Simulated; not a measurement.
# Fe2C2O6, a composed functional: a self-consistent calculation at fixed positions

Program: an electronic-structure code (development build), plane waves with its own PAW datasets. The cell matches entry 9015604 of the Crystallography Open Database, at 0.978 times its volume per atom.

## Input

Lengths are in Å, energies in eV and positions fractional. Keys for the starting density, mixing and convergence are left out.

```yaml
crystal:
  lattice:
    - [2.24467669, 1.29596704, 4.43344242]
    - [-2.24467669, 1.29596704, 4.43344242]
    - [0.0, -2.59193408, 4.43344242]
  atoms:
    - { symbol: Fe, position: [0.0, 0.0, 0.0] }
    - { symbol: Fe, position: [0.5, 0.5, 0.5] }
    - { symbol: C, position: [0.25, 0.25, 0.25] }
    - { symbol: C, position: [0.75, 0.75, 0.75] }
    - { symbol: O, position: [0.53, 0.97, 0.25] }
    - { symbol: O, position: [0.25, 0.53, 0.97] }
    - { symbol: O, position: [0.97, 0.25, 0.53] }
    - { symbol: O, position: [0.47, 0.03, 0.75] }
    - { symbol: O, position: [0.75, 0.47, 0.03] }
    - { symbol: O, position: [0.03, 0.75, 0.47] }
kpoints:
  mp_grid: { grid: [5, 5, 5], shift: [0.0, 0.0, 0.0] }
magnetization:
  spin_polarized: false
scf:
  occupations: { method: fermi_dirac }
  lower_state_search: "off"
hamiltonian:
  pseudopotentials: { kind: paw }
  xc: { exchange: { slater: 0.55, pbe: 0.45 }, correlation: vwn5 }
basis:
  ecutwfc: 420
```

## Result

- Free energy: -12799.0601 eV per cell, -1279.9060 eV per atom (its zero depends on the PAW datasets)
- Energy extrapolated to zero smearing: -12799.0522 eV per cell
- Valence electrons: 76
- k-points at the start of the run: 19
- Spin: not polarised

Electrons near each atom are the smooth valence density's integral over a sphere (radii in Å: Fe 1.40, C 1.06, O 0.95). The spheres may overlap, only waves up to 11 Å⁻¹ are summed, and the values aren't ionic charges.

| Atom | Electrons |
|---|---|
| Fe 1 | 16.51 |
| Fe 2 | 16.51 |
| C 3 | 6.35 |
| C 4 | 6.35 |
| O 5 | 6.07 |
| O 6 | 6.07 |
| O 7 | 6.07 |
| O 8 | 6.07 |
| O 9 | 6.07 |
| O 10 | 6.07 |

Long-wave Fourier components of the smooth valence density, as its integral over the cell times exp(-iG·r), in electrons:

| h k l | d, Å | Re | Im |
|---|---|---|---|
| 0 1 1 | 3.356 | 13.8 | 0.00 |
| 1 0 1 | 3.356 | 13.8 | 0.00 |
| 1 1 0 | 3.356 | 13.8 | 0.00 |
| 1 1 2 | 2.527 | 28.7 | 0.00 |
| 1 2 1 | 2.527 | 28.7 | 0.00 |
| 2 1 1 | 2.527 | 28.7 | 0.00 |
| 0 1 -1 | 2.245 | 12.4 | 0.00 |
| 1 0 -1 | 2.245 | 12.4 | 0.00 |
| 1 -1 0 | 2.245 | 12.4 | 0.00 |
| 2 2 2 | 2.217 | -4.78 | 0.00 |
| 0 1 2 | 2.003 | -14.2 | 0.00 |
| 0 2 1 | 2.003 | 14.2 | 0.00 |
| 1 0 2 | 2.003 | 14.2 | 0.00 |
| 1 2 0 | 2.003 | -14.2 | 0.00 |

This state isn't known to be the ground state.
